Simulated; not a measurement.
# Nd2Au4O8, PBE: a self-consistent calculation at fixed positions

Program: an electronic-structure code (development build), plane waves with its own PAW datasets. The cell is a known structure type with other elements put in, then strained and with its atoms displaced. It was generated, and needn't be a real material.

## Input

Lengths are in Å, energies in eV and positions fractional. Keys for the starting density, mixing and convergence are left out.

```yaml
crystal:
  lattice:
    - [-0.073606, 5.821813, -0.102533]
    - [5.946507, -0.073606, -0.018855]
    - [2.952266, 2.960105, -5.052206]
  atoms:
    - { symbol: Nd, position: [0.39363, 0.12696, 0.727444] }
    - { symbol: Nd, position: [0.602705, 0.870972, 0.257294] }
    - { symbol: Au, position: [0.488734, 0.509511, 0.997878] }
    - { symbol: Au, position: [0.00656, 0.527689, 0.505322] }
    - { symbol: Au, position: [0.995986, 0.532666, 0.9783] }
    - { symbol: Au, position: [0.004977, 0.000603, 0.504538] }
    - { symbol: O, position: [0.369457, 0.458776, 0.36501] }
    - { symbol: O, position: [0.004314, 0.296632, 0.846036] }
    - { symbol: O, position: [0.764337, 0.170985, 0.348557] }
    - { symbol: O, position: [0.67643, 0.881765, 0.842356] }
    - { symbol: O, position: [0.632677, 0.539145, 0.636942] }
    - { symbol: O, position: [0.028126, 0.721406, 0.133013] }
    - { symbol: O, position: [0.220956, 0.825875, 0.648097] }
    - { symbol: O, position: [0.299312, 0.125427, 0.145656] }
kpoints:
  mp_grid: { grid: [4, 4, 4], shift: [0.5, 0.5, 0.0] }
magnetization:
  spin_polarized: false
scf:
  occupations: { method: fermi_dirac }
  lower_state_search: "off"
hamiltonian:
  pseudopotentials: { kind: paw }
  xc: pbe
basis:
  ecutwfc: 420
```

## Result

- Free energy: -71789.9367 eV per cell, -5127.8526 eV per atom (its zero depends on the PAW datasets)
- Energy extrapolated to zero smearing: -71789.2932 eV per cell
- Valence electrons: 152
- k-points at the start of the run: 32
- Spin: not polarised

Electrons near each atom are the smooth valence density's integral over a sphere (radii in Å: Nd 1.40, Au 1.40, O 0.95). The spheres may overlap, only waves up to 11 Å⁻¹ are summed, and the values aren't ionic charges.

| Atom | Electrons |
|---|---|
| Nd 1 | 11.61 |
| Nd 2 | 11.54 |
| Au 3 | 18.27 |
| Au 4 | 18.32 |
| Au 5 | 18.76 |
| Au 6 | 18.53 |
| O 7 | 5.72 |
| O 8 | 5.73 |
| O 9 | 5.67 |
| O 10 | 5.78 |
| O 11 | 5.73 |
| O 12 | 5.75 |
| O 13 | 5.88 |
| O 14 | 5.73 |

Long-wave Fourier components of the smooth valence density, as its integral over the cell times exp(-iG·r), in electrons:

| h k l | d, Å | Re | Im |
|---|---|---|---|
| 0 1 1 | 5.123 | -19.0 | -0.38 |
| 1 0 1 | 5.104 | -15.3 | 3.14 |
| 0 1 0 | 5.092 | -16.7 | 6.80 |
| 0 0 1 | 4.989 | -2.55 | 3.82 |
| 1 0 0 | 4.951 | 15.9 | -3.30 |
| 1 -1 0 | 4.211 | -0.63 | -3.65 |
| 1 1 1 | 4.107 | -2.34 | -3.46 |
| 1 -1 1 | 3.251 | 8.89 | -0.39 |
| 1 1 2 | 3.218 | 8.78 | 2.58 |
| 1 -1 -1 | 3.186 | -8.65 | 2.90 |
| 1 1 0 | 3.126 | -10.1 | 4.43 |
| 0 2 1 | 2.973 | -6.34 | 1.47 |
| 1 0 2 | 2.932 | 20.1 | -0.92 |
| 0 1 2 | 2.911 | -22.3 | 0.97 |

This state isn't known to be the ground state.
